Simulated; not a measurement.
# Os2Si2Dy, a composed functional: a self-consistent calculation at fixed positions

Program: an electronic-structure code (development build), plane waves with its own PAW datasets. The cell is a known structure type with other elements put in, at an estimated volume. It was generated, and needn't be a real material.

## Input

Lengths are in Å, energies in eV and positions fractional. Keys for the starting density, mixing and convergence are left out.

```yaml
crystal:
  lattice:
    - [0.0, 4.050313, 0.0]
    - [4.050313, 0.0, 0.0]
    - [2.025156, 2.025156, -5.000958]
  atoms:
    - { symbol: Os, position: [0.75, 0.25, 0.5] }
    - { symbol: Os, position: [0.25, 0.75, 0.5] }
    - { symbol: Si, position: [0.375, 0.375, 0.25] }
    - { symbol: Si, position: [0.625, 0.625, 0.75] }
    - { symbol: Dy, position: [0.0, 0.0, 0.0] }
kpoints:
  mp_grid: { grid: [5, 5, 4], shift: [0.0, 0.0, 0.5] }
magnetization:
  spin_polarized: false
scf:
  occupations: { method: fermi_dirac }
  lower_state_search: "off"
hamiltonian:
  pseudopotentials: { kind: paw }
  xc:
    exchange: { pbe: { weight: 1.0, kappa: 0.599, mu: 0.2359 } }
    correlation: pbesol
basis:
  ecutwfc: 420
```

## Result

- Free energy: -34735.1961 eV per cell, -6947.0392 eV per atom (its zero depends on the PAW datasets)
- Energy extrapolated to zero smearing: -34734.7870 eV per cell
- Valence electrons: 60
- k-points at the start of the run: 30
- Spin: not polarised

Electrons near each atom are the smooth valence density's integral over a sphere (radii in Å: Os 1.40, Si 1.40, Dy 1.40). The spheres may overlap, only waves up to 11 Å⁻¹ are summed, and the values aren't ionic charges.

| Atom | Electrons |
|---|---|
| Os 1 | 15.21 |
| Os 2 | 15.21 |
| Si 3 | 4.19 |
| Si 4 | 4.19 |
| Dy 5 | 17.93 |

Long-wave Fourier components of the smooth valence density, as its integral over the cell times exp(-iG·r), in electrons:

| h k l | d, Å | Re | Im |
|---|---|---|---|
| 0 0 1 | 5.001 | -9.43 | 0.00 |
| 0 1 0 | 3.754 | 12.0 | 0.00 |
| 0 1 1 | 3.754 | 12.0 | 0.00 |
| 1 0 0 | 3.754 | 12.0 | 0.00 |
| 1 0 1 | 3.754 | 12.0 | 0.00 |
| 1 1 1 | 2.864 | -3.18 | 0.00 |
| 1 -1 0 | 2.864 | -3.18 | 0.00 |
| 0 1 2 | 2.574 | 12.2 | 0.00 |
| 0 1 -1 | 2.574 | 12.2 | 0.00 |
| 1 0 2 | 2.574 | 12.2 | 0.00 |
| 1 0 -1 | 2.574 | 12.2 | 0.00 |
| 0 0 2 | 2.501 | 24.2 | 0.00 |
| 1 1 2 | 2.485 | 25.3 | 0.00 |
| 1 -1 1 | 2.485 | 25.3 | 0.00 |

This state isn't known to be the ground state.
